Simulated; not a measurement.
# Zn2Li2N4H8, PBEsol: a self-consistent calculation at fixed positions

Program: an electronic-structure code (development build), plane waves with its own PAW datasets. The cell is a known structure type with other elements put in, at an estimated volume, with no exact symmetry. It was generated, and needn't be a real material.

## Input

Lengths are in Å, energies in eV and positions fractional. Keys for the starting density, mixing and convergence are left out.

```yaml
crystal:
  lattice:
    - [3.87681198, 0.07233352, -0.06232498]
    - [0.11830695, 6.4269578, -0.0018908]
    - [-1.14717109, -0.02139303, 6.75608897]
  atoms:
    - { symbol: Zn, position: [0.778444, 0.957171, 0.551494] }
    - { symbol: Zn, position: [0.249917, 0.458854, 0.453495] }
    - { symbol: Li, position: [0.773369, 0.327861, 0.633207] }
    - { symbol: Li, position: [0.216638, 0.821005, 0.384503] }
    - { symbol: "N", position: [0.836168, 0.826805, 0.822563] }
    - { symbol: "N", position: [0.144239, 0.335049, 0.189851] }
    - { symbol: H, position: [0.827298, 0.69159, 0.810848] }
    - { symbol: H, position: [0.190286, 0.193384, 0.188978] }
    - { symbol: H, position: [0.04522, 0.873641, 0.882294] }
    - { symbol: H, position: [0.961311, 0.367363, 0.121927] }
    - { symbol: "N", position: [0.608607, 0.910187, 0.932233] }
    - { symbol: "N", position: [0.384523, 0.406259, 0.065522] }
    - { symbol: H, position: [0.60402, 0.035655, 0.91356] }
    - { symbol: H, position: [0.400081, 0.543636, 0.079489] }
    - { symbol: H, position: [0.740599, 0.881141, 0.056852] }
    - { symbol: H, position: [0.24684, 0.383356, 0.94557] }
kpoints:
  mp_grid: { grid: [5, 3, 3], shift: [0.0, 0.0, 0.5] }
magnetization:
  spin_polarized: false
scf:
  occupations: { method: fermi_dirac }
hamiltonian:
  pseudopotentials: { kind: paw }
  xc: pbesol
basis:
  ecutwfc: 420
```

## Result

- Free energy: -8598.2357 eV per cell, -537.3897 eV per atom (its zero depends on the PAW datasets)
- Energy extrapolated to zero smearing: -8598.2031 eV per cell
- Valence electrons: 58
- k-points at the start of the run: 23
- Spin: not polarised

Electrons near each atom are the smooth valence density's integral over a sphere (radii in Å: Zn 1.40, Li 1.40, N 1.02, H 0.66). The spheres may overlap, only waves up to 11 Å⁻¹ are summed, and the values aren't ionic charges.

| Atom | Electrons |
|---|---|
| Zn 1 | 11.31 |
| Zn 2 | 11.38 |
| Li 3 | 2.74 |
| Li 4 | 2.77 |
| N 5 | 5.99 |
| N 6 | 5.85 |
| H 7 | 1.28 |
| H 8 | 1.16 |
| H 9 | 1.23 |
| H 10 | 1.52 |
| N 11 | 5.96 |
| N 12 | 5.71 |
| H 13 | 1.45 |
| H 14 | 1.24 |
| H 15 | 1.17 |
| H 16 | 1.22 |

Long-wave Fourier components of the smooth valence density, as its integral over the cell times exp(-iG·r), in electrons:

| h k l | d, Å | Re | Im |
|---|---|---|---|
| 0 0 1 | 6.737 | -7.77 | 0.47 |
| 0 1 0 | 6.424 | -0.24 | 0.21 |
| 0 1 1 | 4.650 | -8.67 | 11.7 |
| 0 1 -1 | 4.648 | 9.12 | -11.7 |
| 1 0 0 | 3.810 | 1.38 | -0.02 |
| 1 0 -1 | 3.612 | 10.9 | 0.52 |
| 0 0 2 | 3.368 | 15.7 | -0.01 |
| 1 1 0 | 3.331 | -9.34 | 23.5 |
| 1 -1 0 | 3.226 | 11.4 | 22.6 |
| 0 2 0 | 3.212 | 12.2 | 25.4 |
| 1 1 -1 | 3.196 | -1.79 | -9.50 |
| 1 -1 -1 | 3.103 | -1.47 | -8.63 |
| 1 0 1 | 3.083 | -20.2 | 0.47 |
| 0 1 2 | 2.983 | -8.76 | 0.64 |

This state isn't known to be the ground state.
